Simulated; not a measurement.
# AuCrS2, r2SCAN: a self-consistent calculation at fixed positions

Program: an electronic-structure code (development build), plane waves with its own PAW datasets. The cell is strained, with displaced atoms. It was generated, and needn't be a real material.

## Input

Lengths are in Å, energies in eV and positions fractional. Keys for the starting density, mixing and convergence are left out.

```yaml
crystal:
  lattice:
    - [1.692092, 2.92496, 0.002851]
    - [-1.690544, 2.924066, 0.002147]
    - [-1.689613, 0.980316, 6.945683]
  atoms:
    - { symbol: Au, position: [0.75013, 0.335309, 0.50836] }
    - { symbol: Cr, position: [0.339798, 0.349399, 0.991994] }
    - { symbol: S, position: [0.948481, 0.134274, 0.80945] }
    - { symbol: S, position: [0.729997, 0.55757, 0.199748] }
kpoints:
  mp_grid: { grid: [6, 6, 3], shift: [0.0, 0.5, 0.5] }
magnetization:
  spin_polarized: false
scf:
  occupations: { method: fermi_dirac, width: 0.0929 }
  lower_state_search: "off"
hamiltonian:
  pseudopotentials: { kind: paw }
  xc: r2scan
basis:
  ecutwfc: 500
```

## Result

- Free energy: -18358.4343 eV per cell, -4589.6086 eV per atom (its zero depends on the PAW datasets)
- Energy extrapolated to zero smearing: -18358.3581 eV per cell
- Valence electrons: 45
- k-points at the start of the run: 54
- Spin: not polarised

Electrons near each atom are the smooth valence density's integral over a sphere (radii in Å: Au 1.40, Cr 1.40, S 1.32). The spheres may overlap, only waves up to 11 Å⁻¹ are summed, and the values aren't ionic charges.

| Atom | Electrons |
|---|---|
| Au 1 | 18.22 |
| Cr 2 | 13.59 |
| S 3 | 5.85 |
| S 4 | 5.66 |

Long-wave Fourier components of the smooth valence density, as its integral over the cell times exp(-iG·r), in electrons:

| h k l | d, Å | Re | Im |
|---|---|---|---|
| 0 0 1 | 6.945 | -0.95 | 1.44 |
| 0 0 2 | 3.473 | 18.2 | -0.08 |
| 1 0 0 | 2.901 | -2.86 | 6.79 |
| 0 1 1 | 2.899 | 3.73 | 5.00 |
| 1 1 0 | 2.895 | 7.86 | -0.88 |
| 1 0 -1 | 2.819 | -5.41 | -19.7 |
| 0 1 0 | 2.818 | -11.5 | -17.7 |
| 1 1 1 | 2.817 | -13.4 | 15.6 |
| 1 0 1 | 2.554 | -2.86 | -14.5 |
| 0 1 2 | 2.553 | -8.24 | -12.8 |
| 1 1 -1 | 2.548 | -10.1 | 9.65 |
| 1 1 2 | 2.396 | 2.65 | 4.33 |
| 0 1 -1 | 2.395 | -2.31 | -0.56 |
| 1 0 -2 | 2.395 | -7.31 | 0.26 |

This state isn't known to be the ground state.
